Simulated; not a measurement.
# Li2S2H2, a composed functional: a self-consistent calculation at fixed positions

Program: an electronic-structure code (development build), plane waves with its own PAW datasets. The cell is strained, with displaced atoms. It was generated, and needn't be a real material.

## Input

Lengths are in Å, energies in eV and positions fractional. Keys for the starting density, mixing and convergence are left out.

```yaml
crystal:
  lattice:
    - [-6.197767, 0.02208, -0.014236]
    - [0.01645, -2.808419, 2.771261]
    - [-0.003698, 2.864539, 2.828435]
  atoms:
    - { symbol: Li, position: [0.496685, 0.515722, 0.488997] }
    - { symbol: Li, position: [0.003357, 0.509541, 0.483296] }
    - { symbol: S, position: [0.25791, 0.470011, 0.025166] }
    - { symbol: S, position: [0.751924, 0.978342, 0.466791] }
    - { symbol: H, position: [0.747274, 0.973435, 0.146987] }
    - { symbol: H, position: [0.255565, 0.143809, 0.971586] }
kpoints:
  mp_grid: { grid: [2, 3, 3], shift: [0, 0, 0] }
magnetization:
  spin_polarized: false
scf:
  occupations: { method: fermi_dirac }
hamiltonian:
  pseudopotentials: { kind: paw }
  xc:
    exchange: pbe
    correlation: pbe
    exx: { coeff: 0.231, omega: 0.288 }
basis:
  ecutwfc: 420
```

## Result

The hybrid ran on the mesh above. Its free energy and density were then corrected to a 3×5×5 mesh, by adding the change that a PBE run showed between the two meshes.

- Free energy: -2251.0681 eV per cell, -375.1780 eV per atom (its zero depends on the PAW datasets)
- Valence electrons: 20
- k-points at the start of the run: 10
- Spin: not polarised

Electrons near each atom are the smooth valence density's integral over a sphere (radii in Å: Li 1.40, S 1.32, H 0.66). The spheres may overlap, only waves up to 11 Å⁻¹ are summed, and the values aren't ionic charges.

| Atom | Electrons |
|---|---|
| Li 1 | 2.75 |
| Li 2 | 2.71 |
| S 3 | 5.59 |
| S 4 | 5.60 |
| H 5 | 0.81 |
| H 6 | 0.80 |

Long-wave Fourier components of the smooth valence density, as its integral over the cell times exp(-iG·r), in electrons:

| h k l | d, Å | Re | Im |
|---|---|---|---|
| 1 0 0 | 6.198 | -0.24 | -0.09 |
| 0 0 1 | 4.025 | -3.15 | -2.31 |
| 0 1 0 | 3.945 | -3.14 | -0.35 |
| 1 0 1 | 3.378 | 0.63 | -6.59 |
| 1 0 -1 | 3.373 | -1.06 | -6.46 |
| 1 -1 0 | 3.341 | 1.86 | 6.62 |
| 1 1 0 | 3.316 | -1.51 | 6.51 |
| 2 0 0 | 3.099 | -2.94 | 0.36 |
| 0 1 -1 | 2.836 | -0.63 | -1.26 |
| 0 1 1 | 2.799 | -0.26 | -1.72 |
| 1 -1 1 | 2.586 | 1.90 | -0.30 |
| 1 1 -1 | 2.572 | -1.78 | -0.18 |
| 1 -1 -1 | 2.556 | -0.58 | -0.06 |
| 1 1 1 | 2.547 | 0.69 | 0.23 |

This state isn't known to be the ground state.
